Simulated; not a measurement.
# Mn2Se2, PBE +U: a self-consistent calculation at fixed positions

Program: an electronic-structure code (development build), plane waves with its own PAW datasets. The cell is a known structure type with other elements put in, at an estimated volume. It was generated, and needn't be a real material.

## Input

Lengths are in Å, energies in eV and positions fractional. Keys for the starting density, mixing and convergence are left out.

```yaml
crystal:
  lattice:
    - [2.89349584, 2.89349584, 0.0]
    - [-2.89349584, 2.89349584, 0.0]
    - [0.0, 0.0, 5.78699167]
  atoms:
    - { symbol: Mn, position: [0.0, 0.0, 0.0], spin: 4.5 }
    - { symbol: Mn, position: [0.5, 0.5, 0.5], spin: 4.5 }
    - { symbol: Se, position: [0.5, 0.0, 0.25] }
    - { symbol: Se, position: [0.0, 0.5, 0.75] }
kpoints:
  mp_grid: { grid: [5, 5, 3], shift: [0.5, 0.5, 0.5] }
magnetization:
  spin_polarized: true
scf:
  occupations: { method: fermi_dirac, width: 0.0188 }
hamiltonian:
  pseudopotentials: { kind: paw }
  xc: pbe
  hubbard:
    sites: [{ species: Mn, l: d, u_eff: 3.89 }]
    projectors: all-electron-ortho-atomic
basis:
  ecutwfc: 420
```

## Result

- Free energy: -18735.8904 eV per cell, -4683.9726 eV per atom (its zero depends on the PAW datasets)
- Energy extrapolated to zero smearing: -18735.8904 eV per cell
- Valence electrons: 62
- k-points at the start of the run: 38 (the crystal's symmetry wasn't imposed)
- Spin: collinear
- Total spin moment of the cell: about 0.0 μB

Electrons near each atom are the smooth valence density's integral over a sphere (radii in Å: Mn 1.40, Se 1.40). The spheres may overlap, only waves up to 11 Å⁻¹ are summed, and the values aren't ionic charges. The spin moments are the program's own, from other spheres that don't overlap.

| Atom | Electrons | Spin moment, μB |
|---|---|---|
| Mn 1 | 14.02 | -4.32 |
| Mn 2 | 14.02 | 4.32 |
| Se 3 | 15.23 | 0.00 |
| Se 4 | 15.23 | 0.00 |

Long-wave Fourier components of the smooth valence density, as its integral over the cell times exp(-iG·r), in electrons:

| h k l | d, Å | Re | Im |
|---|---|---|---|
| 0 1 1 | 3.341 | 21.8 | -23.4 |
| 0 1 -1 | 3.341 | 21.8 | 23.4 |
| 1 0 1 | 3.341 | 21.8 | 23.4 |
| 1 0 -1 | 3.341 | 21.8 | -23.4 |
| 1 1 0 | 2.893 | -1.17 | 0.00 |
| 1 -1 0 | 2.893 | -1.17 | 0.00 |
| 0 0 2 | 2.893 | -1.16 | 0.00 |
| 0 2 0 | 2.046 | 31.3 | 0.00 |
| 2 0 0 | 2.046 | 31.3 | 0.00 |
| 1 1 2 | 2.046 | 31.3 | 0.00 |
| 1 1 -2 | 2.046 | 31.3 | 0.00 |
| 1 -1 2 | 2.046 | 31.3 | 0.00 |
| 1 -1 -2 | 2.046 | 31.3 | 0.00 |
| 1 2 1 | 1.745 | 13.0 | 13.3 |

This state isn't known to be the ground state.
